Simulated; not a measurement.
# Sr2CuO2Cl2, HSE06: a self-consistent calculation at fixed positions

Program: an electronic-structure code (development build), plane waves with its own PAW datasets. The cell is strained, with displaced atoms. It was generated, and needn't be a real material.

## Input

Lengths are in Å, energies in eV and positions fractional. Keys for the starting density, mixing and convergence are left out.

```yaml
crystal:
  lattice:
    - [0.035788, 4.085861, 0.020616]
    - [4.00843, 0.035788, 0.025462]
    - [1.972087, 2.020324, -8.181227]
  atoms:
    - { symbol: Sr, position: [0.376827, 0.364141, 0.232541] }
    - { symbol: Sr, position: [0.648575, 0.608209, 0.779758] }
    - { symbol: Cu, position: [0.022606, 0.008099, 0.017311] }
    - { symbol: O, position: [0.506341, 0.98819, 0.013109] }
    - { symbol: O, position: [0.980171, 0.501657, 0.000518] }
    - { symbol: Cl, position: [0.225385, 0.177896, 0.608313] }
    - { symbol: Cl, position: [0.781396, 0.834447, 0.36475] }
kpoints:
  mp_grid: { grid: [3, 3, 1], shift: [0, 0, 0] }
magnetization:
  spin_polarized: false
scf:
  occupations: { method: methfessel_paxton, width: 0.1183 }
hamiltonian:
  pseudopotentials: { kind: paw }
  xc: hse06
basis:
  ecutwfc: 420
```

## Result

The hybrid ran on the mesh above. Its free energy and density were then corrected to a 5×5×3 mesh, by adding the change that a PBE run showed between the two meshes.

- Free energy: -17021.4733 eV per cell, -2431.6390 eV per atom (its zero depends on the PAW datasets)
- Valence electrons: 65
- k-points at the start of the run: 5
- Spin: not polarised

Electrons near each atom are the smooth valence density's integral over a sphere (radii in Å: Sr 1.40, Cu 1.40, O 0.95, Cl 1.28). The spheres may overlap, only waves up to 11 Å⁻¹ are summed, and the values aren't ionic charges.

| Atom | Electrons |
|---|---|
| Sr 1 | 7.99 |
| Sr 2 | 7.93 |
| Cu 3 | 18.73 |
| O 4 | 5.62 |
| O 5 | 5.63 |
| Cl 6 | 6.25 |
| Cl 7 | 6.28 |

Long-wave Fourier components of the smooth valence density, as the integral over the cell of the density times exp(-iG·r), in electrons:

| h k l | d, Å | Re | Im |
|---|---|---|---|
| 0 0 1 | 8.204 | 23.2 | -3.38 |
| 0 0 2 | 4.102 | 14.9 | -3.42 |
| 1 0 0 | 3.973 | 9.53 | -0.84 |
| 1 0 1 | 3.955 | 10.7 | -1.13 |
| 0 1 0 | 3.904 | 11.8 | -1.32 |
| 0 1 1 | 3.882 | 8.79 | -2.84 |
| 1 0 -1 | 3.288 | 15.1 | 0.28 |
| 1 0 2 | 3.258 | 10.5 | -5.52 |
| 0 1 -1 | 3.252 | 13.2 | 3.31 |
| 0 1 2 | 3.214 | 12.5 | -5.14 |
| 1 1 1 | 2.886 | 20.2 | -4.65 |
| 1 -1 0 | 2.836 | 20.1 | -2.70 |
| 1 1 0 | 2.736 | -0.06 | -3.03 |
| 0 0 3 | 2.735 | 21.9 | -4.04 |

This state isn't known to be the ground state.
